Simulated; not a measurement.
# Ni2Co2La, a composed functional +U: a self-consistent calculation at fixed positions

Program: an electronic-structure code (development build), plane waves with its own PAW datasets. The cell is a crystal's, with a point defect. It was generated, and needn't be a real material.

## Input

Lengths are in Å, energies in eV and positions fractional. Keys for the starting density, mixing and convergence are left out.

```yaml
crystal:
  lattice:
    - [-0.030727, 3.973097, 0.01152]
    - [3.919426, -0.030727, 0.052591]
    - [1.881353, 1.957386, -4.750807]
  atoms:
    - { symbol: Ni, position: [0.746377, 0.260797, 0.504494] }
    - { symbol: Ni, position: [0.27298, 0.73486, 0.527127] }
    - { symbol: Co, position: [0.384246, 0.388307, 0.238424] }
    - { symbol: Co, position: [0.61552, 0.666589, 0.759207] }
    - { symbol: La, position: [0.98643, 0.973557, 0.997096] }
kpoints:
  mp_grid: { grid: [5, 5, 4], shift: [0.5, 0.0, 0.0] }
magnetization:
  spin_polarized: false
scf:
  occupations: { method: fermi_dirac }
  lower_state_search: "off"
hamiltonian:
  pseudopotentials: { kind: paw }
  xc: { exchange: pbe, correlation: lyp }
  hubbard:
    projectors: all-electron-ortho-atomic
    sites: [{ species: Co, l: d, u_eff: 3.54 }]
basis:
  ecutwfc: 420
```

## Result

- Free energy: -28171.9380 eV per cell, -5634.3876 eV per atom (its zero depends on the PAW datasets)
- Energy extrapolated to zero smearing: -28171.8097 eV per cell
- Valence electrons: 81
- k-points at the start of the run: 51
- Spin: not polarised

Electrons near each atom are the smooth valence density's integral over a sphere (radii in Å: Ni 1.38, Co 1.39, La 1.40). The spheres may overlap, only waves up to 11 Å⁻¹ are summed, and the values aren't ionic charges.

| Atom | Electrons |
|---|---|
| Ni 1 | 17.82 |
| Ni 2 | 17.90 |
| Co 3 | 16.94 |
| Co 4 | 17.21 |
| La 5 | 8.38 |

Eigenvalues of the Hubbard occupation matrices (for one spin):

- Co 3 3d: 0.70 0.80 0.81 0.82 0.91
- Co 4 3d: 0.70 0.79 0.81 0.83 0.91

Long-wave Fourier components of the smooth valence density, as its integral over the cell times exp(-iG·r), in electrons:

| h k l | d, Å | Re | Im |
|---|---|---|---|
| 0 0 1 | 4.782 | -22.6 | 3.31 |
| 1 0 0 | 3.677 | -17.8 | 0.60 |
| 1 0 1 | 3.661 | -9.84 | -0.32 |
| 0 1 0 | 3.660 | -14.6 | 3.93 |
| 0 1 1 | 3.592 | -16.4 | 4.63 |
| 1 -1 0 | 2.812 | 1.49 | 5.85 |
| 1 1 1 | 2.768 | 1.37 | 0.76 |
| 0 1 -1 | 2.506 | 22.8 | -2.12 |
| 1 0 -1 | 2.494 | 17.0 | 0.10 |
| 1 0 2 | 2.479 | 12.2 | 1.96 |
| 0 1 2 | 2.441 | 15.9 | -1.63 |
| 1 -1 1 | 2.440 | 24.1 | -4.58 |
| 1 1 0 | 2.420 | 26.0 | -0.38 |
| 1 -1 -1 | 2.408 | 31.1 | 1.15 |

This state isn't known to be the ground state.
